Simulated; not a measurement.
# TiGa3, PBE: a self-consistent calculation at fixed positions

Program: an electronic-structure code (development build), plane waves with its own PAW datasets. The cell matches entry 1522707 of the Crystallography Open Database, at 1.045 times its volume per atom.

## Input

Lengths are in Å, energies in eV and positions fractional. Keys for the starting density, mixing and convergence are left out.

```yaml
crystal:
  lattice:
    - [0.0, 3.844715, 0.0]
    - [3.844715, 0.0, 0.0]
    - [1.922358, 1.922358, -4.431215]
  atoms:
    - { symbol: Ti, position: [0.0, 0.0, 0.0] }
    - { symbol: Ga, position: [0.5, 0.5, 0.0] }
    - { symbol: Ga, position: [0.75, 0.25, 0.5] }
    - { symbol: Ga, position: [0.25, 0.75, 0.5] }
kpoints:
  mp_grid: { grid: [5, 5, 4], shift: [0.5, 0.5, 0.5] }
magnetization:
  spin_polarized: false
scf:
  occupations: { method: fermi_dirac }
  lower_state_search: "off"
hamiltonian:
  pseudopotentials: { kind: paw }
  xc: pbe
basis:
  ecutwfc: 420
```

## Result

- Free energy: -13850.1988 eV per cell, -3462.5497 eV per atom (its zero depends on the PAW datasets)
- Energy extrapolated to zero smearing: -13850.1651 eV per cell
- Valence electrons: 51
- k-points at the start of the run: 30
- Spin: not polarised

Electrons near each atom are the smooth valence density's integral over a sphere (radii in Å: Ti 1.40, Ga 1.40). The spheres may overlap, only waves up to 11 Å⁻¹ are summed, and the values aren't ionic charges.

| Atom | Electrons |
|---|---|
| Ti 1 | 10.85 |
| Ga 2 | 12.12 |
| Ga 3 | 12.11 |
| Ga 4 | 12.11 |

Long-wave Fourier components of the smooth valence density, as its integral over the cell times exp(-iG·r), in electrons:

| h k l | d, Å | Re | Im |
|---|---|---|---|
| 0 0 1 | 4.431 | -1.47 | 0.00 |
| 0 1 0 | 3.527 | -1.63 | 0.00 |
| 0 1 1 | 3.527 | -1.64 | 0.00 |
| 1 0 0 | 3.527 | -1.63 | 0.00 |
| 1 0 1 | 3.527 | -1.64 | 0.00 |
| 1 1 1 | 2.719 | -1.91 | 0.00 |
| 1 -1 0 | 2.719 | -1.91 | 0.00 |
| 0 1 -1 | 2.342 | -2.06 | 0.00 |
| 1 0 -1 | 2.342 | -2.06 | 0.00 |
| 0 1 2 | 2.342 | -2.06 | 0.00 |
| 1 0 2 | 2.342 | -2.06 | 0.00 |
| 1 1 0 | 2.317 | 28.8 | 0.00 |
| 1 1 2 | 2.317 | 28.8 | 0.00 |
| 1 -1 1 | 2.317 | 28.8 | 0.00 |

This state isn't known to be the ground state.
